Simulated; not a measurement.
# Cu2N4, a composed functional: a self-consistent calculation at fixed positions

Program: an electronic-structure code (development build), plane waves with its own PAW datasets. The cell is a known structure type with other elements put in, at an estimated volume. It was generated, and needn't be a real material.

## Input

Lengths are in Å, energies in eV and positions fractional. Keys for the starting density, mixing and convergence are left out.

```yaml
crystal:
  lattice:
    - [-2.155652, 2.155652, 2.49702904]
    - [2.155652, -2.155652, 2.49702904]
    - [2.155652, 2.155652, -2.49702904]
  atoms:
    - { symbol: Cu, position: [0.25, 0.25, 0.0], spin: 1.0 }
    - { symbol: Cu, position: [0.75, 0.75, 0.0], spin: 1.0 }
    - { symbol: "N", position: [0.1151, 0.6151, 0.7302], spin: 0.0 }
    - { symbol: "N", position: [0.6151, 0.8849, 0.5], spin: 0.0 }
    - { symbol: "N", position: [0.8849, 0.3849, 0.2698], spin: 0.0 }
    - { symbol: "N", position: [0.3849, 0.1151, 0.5], spin: 0.0 }
kpoints:
  mp_grid: { grid: [3, 3, 4], shift: [0, 0, 0] }
magnetization:
  spin_polarized: true
scf:
  occupations: { method: fermi_dirac, width: 0.1157 }
hamiltonian:
  pseudopotentials: { kind: paw }
  xc:
    exchange: pbe
    correlation: pbe
    exx: { coeff: 0.307, omega: 0.2 }
basis:
  ecutwfc: 420
```

## Result

The hybrid ran on the mesh above. Its free energy and density were then corrected to a 6×6×6 mesh, by adding the change that a PBE run showed between the two meshes.

- Free energy: -14773.4605 eV per cell, -2462.2434 eV per atom (its zero depends on the PAW datasets)
- Valence electrons: 58
- Spin: collinear, with every site's spin moment under 0.01 μB

Electrons near each atom are the smooth valence density's integral over a sphere (radii in Å: Cu 1.40, N 1.02). The spheres may overlap, only waves up to 11 Å⁻¹ are summed, and the values aren't ionic charges.

| Atom | Electrons |
|---|---|
| Cu 1 | 19.21 |
| Cu 2 | 19.21 |
| N 3 | 5.04 |
| N 4 | 5.04 |
| N 5 | 5.04 |
| N 6 | 5.04 |

Long-wave Fourier components of the smooth valence density, as its integral over the cell times exp(-iG·r), in electrons:

| h k l | d, Å | Re | Im |
|---|---|---|---|
| 0 0 1 | 3.049 | 22.0 | 0.00 |
| 1 -1 0 | 3.049 | 22.0 | 0.00 |
| 1 1 -1 | 2.497 | -15.6 | 0.00 |
| 1 -1 1 | 2.156 | 25.1 | 0.00 |
| 1 -1 -1 | 2.156 | 25.1 | 0.00 |
| 0 2 -1 | 1.932 | -26.4 | 0.00 |
| 1 1 0 | 1.932 | -26.4 | 0.00 |
| 1 1 -2 | 1.932 | -26.4 | 0.00 |
| 2 0 -1 | 1.932 | -26.4 | 0.00 |
| 0 1 1 | 1.799 | -4.38 | 0.00 |
| 0 1 -2 | 1.799 | 4.38 | 0.00 |
| 1 0 1 | 1.799 | 4.38 | 0.00 |
| 1 0 -2 | 1.799 | -4.38 | 0.00 |
| 1 -2 0 | 1.799 | 4.39 | 0.00 |

This state isn't known to be the ground state.
